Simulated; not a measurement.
# Cu5Gd, PBE: a self-consistent calculation at fixed positions

Program: an electronic-structure code (development build), plane waves with its own PAW datasets. The cell matches entry 1524015 of the Crystallography Open Database, at 1.015 times its volume per atom.

## Input

Lengths are in Å, energies in eV and positions fractional. Keys for the starting density, mixing and convergence are left out.

```yaml
crystal:
  lattice:
    - [5.03551156, 0.0, 0.0]
    - [-2.51775578, 4.36088367, 0.0]
    - [0.0, 0.0, 4.14097957]
  atoms:
    - { symbol: Cu, position: [0.5, 0.0, 0.5] }
    - { symbol: Cu, position: [0.5, 0.5, 0.5] }
    - { symbol: Cu, position: [0.0, 0.5, 0.5] }
    - { symbol: Cu, position: [0.3333, 0.6667, 0.0] }
    - { symbol: Cu, position: [0.6666, 0.3333, 0.0] }
    - { symbol: Gd, position: [0.0, 0.0, 0.0] }
kpoints:
  mp_grid: { grid: [4, 4, 4], shift: [0.0, 0.0, 0.5] }
magnetization:
  spin_polarized: true
scf:
  occupations: { method: methfessel_paxton, width: 0.1514 }
hamiltonian:
  pseudopotentials: { kind: paw }
  xc: pbe
basis:
  ecutwfc: 420
```

## Result

- Free energy: -42459.0735 eV per cell, -7076.5122 eV per atom (its zero depends on the PAW datasets)
- Energy extrapolated to zero smearing: -42459.0747 eV per cell
- Valence electrons: 113
- k-points at the start of the run: 14
- Spin: collinear
- Total spin moment of the cell: about 7.7 μB

Electrons near each atom are the smooth valence density's integral over a sphere (radii in Å: Cu 1.40, Gd 1.40). The spheres may overlap, only waves up to 11 Å⁻¹ are summed, and the values aren't ionic charges. The spin moments are the program's own, from other spheres that don't overlap.

| Atom | Electrons | Spin moment, μB |
|---|---|---|
| Cu 1 | 18.79 | 0.08 |
| Cu 2 | 18.79 | 0.08 |
| Cu 3 | 18.79 | 0.08 |
| Cu 4 | 18.76 | 0.04 |
| Cu 5 | 18.76 | 0.04 |
| Gd 6 | 15.79 | 7.03 |

Long-wave Fourier components of the smooth valence density, as its integral over the cell times exp(-iG·r), in electrons:

| h k l | d, Å | Re | Im |
|---|---|---|---|
| 0 1 0 | 4.361 | -19.8 | 0.00 |
| 1 0 0 | 4.361 | -19.8 | -0.01 |
| 1 -1 0 | 4.361 | -19.8 | -0.01 |
| 0 0 1 | 4.141 | -3.29 | 0.00 |
| 0 1 1 | 3.003 | 10.4 | 0.00 |
| 0 1 -1 | 3.003 | 10.4 | 0.00 |
| 1 0 1 | 3.003 | 10.4 | 0.00 |
| 1 0 -1 | 3.003 | 10.4 | 0.00 |
| 1 -1 1 | 3.003 | 10.4 | 0.00 |
| 1 -1 -1 | 3.003 | 10.4 | 0.00 |
| 1 1 0 | 2.518 | 22.0 | 0.01 |
| 1 -2 0 | 2.518 | 22.0 | 0.01 |
| 2 -1 0 | 2.518 | 22.0 | 0.02 |
| 0 2 0 | 2.180 | 31.5 | 0.00 |

This state isn't known to be the ground state.
